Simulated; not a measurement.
# Ge8Zr4, r2SCAN: a self-consistent calculation at fixed positions

Program: an electronic-structure code (development build), plane waves with its own PAW datasets. The cell is strained, with displaced atoms. It was generated, and needn't be a real material.

## Input

Lengths are in Å, energies in eV and positions fractional. Keys for the starting density, mixing and convergence are left out.

```yaml
crystal:
  lattice:
    - [3.856693, -0.002837, 0.010825]
    - [1.933951, -7.41087, 0.236591]
    - [-0.021486, 0.232219, -7.424826]
  atoms:
    - { symbol: Ge, position: [0.731827, 0.481164, 0.369111] }
    - { symbol: Ge, position: [0.747203, 0.479269, 0.865423] }
    - { symbol: Ge, position: [0.220375, 0.492614, 0.122266] }
    - { symbol: Ge, position: [0.257868, 0.460981, 0.624473] }
    - { symbol: Zr, position: [0.141201, 0.767287, 0.352505] }
    - { symbol: Zr, position: [0.134039, 0.84512, 0.873078] }
    - { symbol: Zr, position: [0.880864, 0.258762, 0.122906] }
    - { symbol: Zr, position: [0.90343, 0.195954, 0.63414] }
    - { symbol: Ge, position: [0.462212, 0.157417, 0.393844] }
    - { symbol: Ge, position: [0.462447, 0.112931, 0.879702] }
    - { symbol: Ge, position: [0.715252, 0.922387, 0.149974] }
    - { symbol: Ge, position: [0.588975, 0.832823, 0.633084] }
kpoints:
  mp_grid: { grid: [5, 3, 3], shift: [0.5, 0.5, 0.5] }
magnetization:
  spin_polarized: false
scf:
  occupations: { method: gaussian, width: 0.0217 }
  lower_state_search: "off"
hamiltonian:
  pseudopotentials: { kind: paw }
  xc: r2scan
basis:
  ecutwfc: 500
```

## Result

- Free energy: -51205.1699 eV per cell, -4267.0975 eV per atom (its zero depends on the PAW datasets)
- Energy extrapolated to zero smearing: -51205.1697 eV per cell
- Valence electrons: 160
- k-points at the start of the run: 23
- Spin: not polarised

Electrons near each atom are the smooth valence density's integral over a sphere (radii in Å: Ge 1.40, Zr 1.40). The spheres may overlap, only waves up to 11 Å⁻¹ are summed, and the values aren't ionic charges.

| Atom | Electrons |
|---|---|
| Ge 1 | 13.36 |
| Ge 2 | 13.20 |
| Ge 3 | 13.39 |
| Ge 4 | 13.14 |
| Zr 5 | 10.21 |
| Zr 6 | 10.23 |
| Zr 7 | 10.45 |
| Zr 8 | 10.33 |
| Ge 9 | 13.24 |
| Ge 10 | 13.37 |
| Ge 11 | 13.41 |
| Ge 12 | 13.17 |

Long-wave Fourier components of the smooth valence density, as the integral over the cell of the density times exp(-iG·r), in electrons:

| h k l | d, Å | Re | Im |
|---|---|---|---|
| 0 0 1 | 7.414 | -0.33 | -0.05 |
| 0 1 0 | 7.399 | -6.50 | -10.2 |
| 0 1 -1 | 5.409 | 4.47 | -4.59 |
| 0 1 1 | 5.081 | 3.84 | 2.66 |
| 1 1 0 | 3.733 | -10.3 | 10.3 |
| 1 0 0 | 3.731 | -11.4 | 9.51 |
| 0 0 2 | 3.707 | -5.87 | -0.23 |
| 0 2 0 | 3.699 | 16.1 | 13.7 |
| 0 1 -2 | 3.400 | -3.67 | -8.30 |
| 0 2 -1 | 3.396 | 14.2 | 4.73 |
| 1 1 -1 | 3.363 | -11.7 | 5.18 |
| 1 0 1 | 3.346 | 12.0 | -3.22 |
| 1 0 -1 | 3.319 | 3.93 | 8.54 |
| 1 1 1 | 3.306 | 13.9 | 1.18 |

This state isn't known to be the ground state.
